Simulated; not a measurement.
# O8Re2Tl2, a composed functional: a self-consistent calculation at fixed positions

Program: an electronic-structure code (development build), plane waves with its own PAW datasets. The cell is a known structure type with other elements put in, at an estimated volume. It was generated, and needn't be a real material.

## Input

Lengths are in Å, energies in eV and positions fractional. Keys for the starting density, mixing and convergence are left out.

```yaml
crystal:
  lattice:
    - [3.822375, 0.0, 0.0]
    - [1.911187, -7.424707, 0.0]
    - [0.0, 0.0, -5.510034]
  atoms:
    - { symbol: O, position: [0.188, 0.624, 0.515] }
    - { symbol: O, position: [0.812, 0.376, 0.015] }
    - { symbol: O, position: [0.812, 0.376, 0.485] }
    - { symbol: O, position: [0.188, 0.624, 0.985] }
    - { symbol: Re, position: [0.0839, 0.8322, 0.75] }
    - { symbol: Re, position: [0.9161, 0.1678, 0.25] }
    - { symbol: Tl, position: [0.312, 0.376, 0.75] }
    - { symbol: Tl, position: [0.688, 0.624, 0.25] }
    - { symbol: O, position: [0.591, 0.818, 0.75] }
    - { symbol: O, position: [0.409, 0.182, 0.25] }
    - { symbol: O, position: [0.0, 0.0, 0.0] }
    - { symbol: O, position: [0.0, 0.0, 0.5] }
kpoints:
  mp_grid: { grid: [5, 3, 3], shift: [0.0, 0.5, 0.5] }
magnetization:
  spin_polarized: false
scf:
  occupations: { method: fermi_dirac }
  lower_state_search: "off"
hamiltonian:
  pseudopotentials: { kind: paw }
  xc: { exchange: { pbe: 0.88, slater: 0.12 }, correlation: lda }
basis:
  ecutwfc: 420
```

## Result

- Free energy: -49390.2376 eV per cell, -4115.8531 eV per atom (its zero depends on the PAW datasets)
- Energy extrapolated to zero smearing: -49390.2003 eV per cell
- Valence electrons: 104
- k-points at the start of the run: 16
- Spin: not polarised

Electrons near each atom are the smooth valence density's integral over a sphere (radii in Å: O 0.95, Re 1.40, Tl 1.40). The spheres may overlap, only waves up to 11 Å⁻¹ are summed, and the values aren't ionic charges.

| Atom | Electrons |
|---|---|
| O 1 | 5.67 |
| O 2 | 5.67 |
| O 3 | 5.67 |
| O 4 | 5.67 |
| Re 5 | 14.60 |
| Re 6 | 14.60 |
| Tl 7 | 11.22 |
| Tl 8 | 11.22 |
| O 9 | 5.80 |
| O 10 | 5.80 |
| O 11 | 5.85 |
| O 12 | 5.85 |

Long-wave Fourier components of the smooth valence density, as its integral over the cell times exp(-iG·r), in electrons:

| h k l | d, Å | Re | Im |
|---|---|---|---|
| 0 1 0 | 7.425 | -3.41 | 0.00 |
| 0 1 1 | 4.425 | -16.6 | 0.00 |
| 0 1 -1 | 4.425 | 16.6 | 0.00 |
| 0 2 0 | 3.712 | -6.07 | 0.00 |
| 1 0 0 | 3.702 | 19.5 | 0.00 |
| 1 1 0 | 3.702 | 19.5 | 0.00 |
| 0 2 1 | 3.079 | -33.5 | 0.00 |
| 0 2 -1 | 3.079 | 33.5 | 0.00 |
| 1 0 1 | 3.073 | 18.0 | 0.00 |
| 1 0 -1 | 3.073 | -18.0 | 0.00 |
| 1 1 1 | 3.073 | -18.0 | 0.00 |
| 1 1 -1 | 3.073 | 18.0 | 0.00 |
| 1 2 0 | 3.025 | 6.29 | 0.00 |
| 1 -1 0 | 3.025 | 6.29 | 0.00 |

This state isn't known to be the ground state.
